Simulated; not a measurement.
# Ga4Sr4Zr4, PBE with spin-orbit coupling: a self-consistent calculation at fixed positions

Program: an electronic-structure code (development build), plane waves with its own PAW datasets. The cell is a known structure type with other elements put in, at an estimated volume. It was generated, and needn't be a real material.

## Input

Lengths are in Å, energies in eV and positions fractional. Keys for the starting density, mixing and convergence are left out.

```yaml
crystal:
  lattice:
    - [7.891301, 0.0, 0.0]
    - [0.0, 4.811864, 0.0]
    - [0.0, 0.0, 8.924917]
  atoms:
    - { symbol: Ga, position: [0.2656, 0.25, 0.3937] }
    - { symbol: Ga, position: [0.2344, 0.75, 0.8937] }
    - { symbol: Ga, position: [0.7656, 0.25, 0.1063] }
    - { symbol: Ga, position: [0.7344, 0.75, 0.6063] }
    - { symbol: Sr, position: [0.0213, 0.25, 0.6785] }
    - { symbol: Sr, position: [0.4787, 0.75, 0.1785] }
    - { symbol: Sr, position: [0.5213, 0.25, 0.8215] }
    - { symbol: Sr, position: [0.9787, 0.75, 0.3215] }
    - { symbol: Zr, position: [0.1488, 0.25, 0.0737] }
    - { symbol: Zr, position: [0.3512, 0.75, 0.5737] }
    - { symbol: Zr, position: [0.6488, 0.25, 0.4263] }
    - { symbol: Zr, position: [0.8512, 0.75, 0.9263] }
kpoints:
  mp_grid: { grid: [3, 4, 2], shift: [0.0, 0.5, 0.5] }
magnetization:
  noncollinear: true
  spin_orbit: true
scf:
  occupations: { method: gaussian, width: 0.0619 }
hamiltonian:
  pseudopotentials: { kind: paw_fr }
  xc: pbe
basis:
  ecutwfc: 420
```

## Result

- Free energy: -46051.0942 eV per cell, -3837.5912 eV per atom (its zero depends on the PAW datasets)
- Energy extrapolated to zero smearing: -46051.0761 eV per cell
- Valence electrons: 140
- k-points at the start of the run: 4
- Spin: spinor wavefunctions, with every site's spin moment under 0.01 μB

Electrons near each atom are the smooth valence density's integral over a sphere (radii in Å: Ga 1.40, Sr 1.40, Zr 1.40). The spheres may overlap, only waves up to 11 Å⁻¹ are summed, and the values aren't ionic charges.

| Atom | Electrons |
|---|---|
| Ga 1 | 12.02 |
| Ga 2 | 12.02 |
| Ga 3 | 12.02 |
| Ga 4 | 12.02 |
| Sr 5 | 8.06 |
| Sr 6 | 8.06 |
| Sr 7 | 8.06 |
| Sr 8 | 8.06 |
| Zr 9 | 9.84 |
| Zr 10 | 9.84 |
| Zr 11 | 9.84 |
| Zr 12 | 9.84 |

Long-wave Fourier components of the smooth valence density, as its integral over the cell times exp(-iG·r), in electrons:

| h k l | d, Å | Re | Im |
|---|---|---|---|
| 1 0 1 | 5.912 | 10.9 | 0.00 |
| 1 0 -1 | 5.912 | 10.9 | 0.00 |
| 0 0 2 | 4.463 | 13.8 | 0.00 |
| 0 1 1 | 4.236 | -17.8 | 0.00 |
| 0 1 -1 | 4.236 | 17.8 | 0.00 |
| 2 0 0 | 3.946 | -26.4 | 0.00 |
| 1 0 2 | 3.884 | 18.3 | 0.00 |
| 1 0 -2 | 3.884 | -18.3 | 0.00 |
| 1 1 1 | 3.732 | 12.2 | 0.00 |
| 1 1 -1 | 3.732 | 12.2 | 0.00 |
| 1 -1 1 | 3.732 | -12.2 | 0.00 |
| 1 -1 -1 | 3.732 | -12.2 | 0.00 |
| 2 0 1 | 3.609 | -1.85 | 0.00 |
| 2 0 -1 | 3.609 | 1.85 | 0.00 |

A later search on this cell and these settings reached a state 12 meV per atom lower, so the state above isn't the ground state.
